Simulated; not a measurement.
# Yb2In2Mg10, r2SCAN: a self-consistent calculation at fixed positions

Program: an electronic-structure code (development build), plane waves with its own PAW datasets. The cell is a known structure type with other elements put in, at an estimated volume. It was generated, and needn't be a real material.

## Input

Lengths are in Å, energies in eV and positions fractional. Keys for the starting density, mixing and convergence are left out.

```yaml
crystal:
  lattice:
    - [5.2419, 0.0, 0.0]
    - [-2.62095, 4.539622, 0.0]
    - [-2.62095, 1.513207, 10.482843]
  atoms:
    - { symbol: Yb, position: [0.0, 0.0, 0.0] }
    - { symbol: Yb, position: [0.5, 0.5, 0.5001] }
    - { symbol: In, position: [0.38966, 0.61034, 0.16908] }
    - { symbol: In, position: [0.61034, 0.38966, 0.83092] }
    - { symbol: Mg, position: [0.16594, 0.83406, 0.49782] }
    - { symbol: Mg, position: [0.83406, 0.16594, 0.50218] }
    - { symbol: Mg, position: [0.69767, 0.30233, 0.09291] }
    - { symbol: Mg, position: [0.30233, 0.69767, 0.90709] }
    - { symbol: Mg, position: [0.43144, 0.06816, 0.29502] }
    - { symbol: Mg, position: [0.93184, 0.06826, 0.29502] }
    - { symbol: Mg, position: [0.93174, 0.56856, 0.29502] }
    - { symbol: Mg, position: [0.06816, 0.43144, 0.70498] }
    - { symbol: Mg, position: [0.06826, 0.93184, 0.70498] }
    - { symbol: Mg, position: [0.56856, 0.93174, 0.70498] }
kpoints:
  mp_grid: { grid: [4, 4, 2], shift: [0.0, 0.0, 0.0] }
magnetization:
  spin_polarized: false
scf:
  occupations: { method: fermi_dirac }
  lower_state_search: standard
hamiltonian:
  pseudopotentials: { kind: paw }
  xc: r2scan
basis:
  ecutwfc: 500
```

## Result

- Free energy: -58094.1376 eV per cell, -4149.5813 eV per atom (its zero depends on the PAW datasets)
- Energy extrapolated to zero smearing: -58093.9822 eV per cell
- Valence electrons: 174
- k-points at the start of the run: 20
- Spin: not polarised

Electrons near each atom are the smooth valence density's integral over a sphere (radii in Å: Yb 1.40, In 1.40, Mg 1.40). The spheres may overlap, only waves up to 11 Å⁻¹ are summed, and the values aren't ionic charges.

| Atom | Electrons |
|---|---|
| Yb 1 | 22.08 |
| Yb 2 | 22.14 |
| In 3 | 11.64 |
| In 4 | 11.64 |
| Mg 5 | 9.43 |
| Mg 6 | 9.43 |
| Mg 7 | 9.20 |
| Mg 8 | 9.20 |
| Mg 9 | 9.42 |
| Mg 10 | 9.42 |
| Mg 11 | 9.42 |
| Mg 12 | 9.42 |
| Mg 13 | 9.42 |
| Mg 14 | 9.42 |

Long-wave Fourier components of the smooth valence density, as its integral over the cell times exp(-iG·r), in electrons:

| h k l | d, Å | Re | Im |
|---|---|---|---|
| 0 0 1 | 10.483 | -7.37 | 0.01 |
| 0 0 2 | 5.241 | 10.4 | -0.03 |
| 0 1 0 | 4.493 | 2.87 | 0.00 |
| 1 0 0 | 4.493 | 2.87 | 0.00 |
| 1 -1 -1 | 4.493 | 2.85 | -0.01 |
| 0 1 1 | 4.362 | 10.8 | -0.01 |
| 1 0 -1 | 4.362 | 10.8 | 0.01 |
| 1 -1 0 | 4.362 | 10.8 | 0.00 |
| 0 1 -1 | 3.931 | 18.4 | 0.01 |
| 1 0 1 | 3.931 | 18.4 | -0.01 |
| 1 -1 -2 | 3.931 | 18.4 | 0.02 |
| 0 1 2 | 3.681 | 0.40 | 0.02 |
| 1 0 -2 | 3.681 | 0.40 | -0.02 |
| 1 -1 1 | 3.681 | 0.42 | 0.01 |

This state isn't known to be the ground state.
